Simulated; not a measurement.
# O6Sr2GdRe, BLYP: a self-consistent calculation at fixed positions

Program: an electronic-structure code (development build), plane waves with its own PAW datasets. The cell is strained, with displaced atoms. It was generated, and needn't be a real material.

## Input

Lengths are in Å, energies in eV and positions fractional. Keys for the starting density, mixing and convergence are left out.

```yaml
crystal:
  lattice:
    - [-0.027896, 4.157909, 4.112278]
    - [4.109072, -0.030117, 4.114499]
    - [4.111866, 4.162924, -0.032911]
  atoms:
    - { symbol: O, position: [0.742253, 0.254865, 0.238391] }
    - { symbol: O, position: [0.240857, 0.743138, 0.271124] }
    - { symbol: O, position: [0.25221, 0.753024, 0.739403] }
    - { symbol: O, position: [0.75772, 0.258399, 0.749807] }
    - { symbol: O, position: [0.241185, 0.255981, 0.74699] }
    - { symbol: O, position: [0.75254, 0.743536, 0.25339] }
    - { symbol: Sr, position: [0.237833, 0.253323, 0.260164] }
    - { symbol: Sr, position: [0.737248, 0.742921, 0.77438] }
    - { symbol: Gd, position: [0.499997, 0.501061, 0.504546] }
    - { symbol: Re, position: [0.002778, 0.994001, 0.012405] }
kpoints:
  mp_grid: { grid: [4, 4, 4], shift: [0.0, 0.5, 0.0] }
magnetization:
  spin_polarized: false
scf:
  occupations: { method: fermi_dirac }
  lower_state_search: "off"
hamiltonian:
  pseudopotentials: { kind: paw }
  xc: blyp
basis:
  ecutwfc: 420
```

## Result

- Free energy: -30778.4308 eV per cell, -3077.8431 eV per atom (its zero depends on the PAW datasets)
- Energy extrapolated to zero smearing: -30778.1738 eV per cell
- Valence electrons: 89
- k-points at the start of the run: 32
- Spin: not polarised

Electrons near each atom are the smooth valence density's integral over a sphere (radii in Å: O 0.95, Sr 1.40, Gd 1.40, Re 1.40). The spheres may overlap, only waves up to 11 Å⁻¹ are summed, and the values aren't ionic charges.

| Atom | Electrons |
|---|---|
| O 1 | 5.71 |
| O 2 | 5.71 |
| O 3 | 5.72 |
| O 4 | 5.69 |
| O 5 | 5.70 |
| O 6 | 5.72 |
| Sr 7 | 7.96 |
| Sr 8 | 7.96 |
| Gd 9 | 16.77 |
| Re 10 | 13.72 |

Long-wave Fourier components of the smooth valence density, as its integral over the cell times exp(-iG·r), in electrons:

| h k l | d, Å | Re | Im |
|---|---|---|---|
| 0 0 1 | 4.800 | -3.08 | -0.46 |
| 0 1 0 | 4.795 | -4.24 | 0.50 |
| 1 0 0 | 4.792 | -2.14 | -0.19 |
| 1 1 1 | 4.749 | -2.02 | -0.14 |
| 1 0 1 | 4.175 | 21.6 | 0.77 |
| 1 1 0 | 4.130 | 21.6 | -1.32 |
| 0 1 1 | 4.124 | 21.6 | -0.87 |
| 0 1 -1 | 2.949 | 18.3 | 0.83 |
| 1 -1 0 | 2.943 | 18.3 | -0.09 |
| 1 0 -1 | 2.929 | 18.0 | 3.35 |
| 1 1 2 | 2.925 | 18.2 | -2.70 |
| 2 1 1 | 2.924 | 18.1 | 0.48 |
| 1 2 1 | 2.907 | 18.0 | -1.80 |
| 1 -1 1 | 2.521 | -2.35 | -0.80 |

This state isn't known to be the ground state.
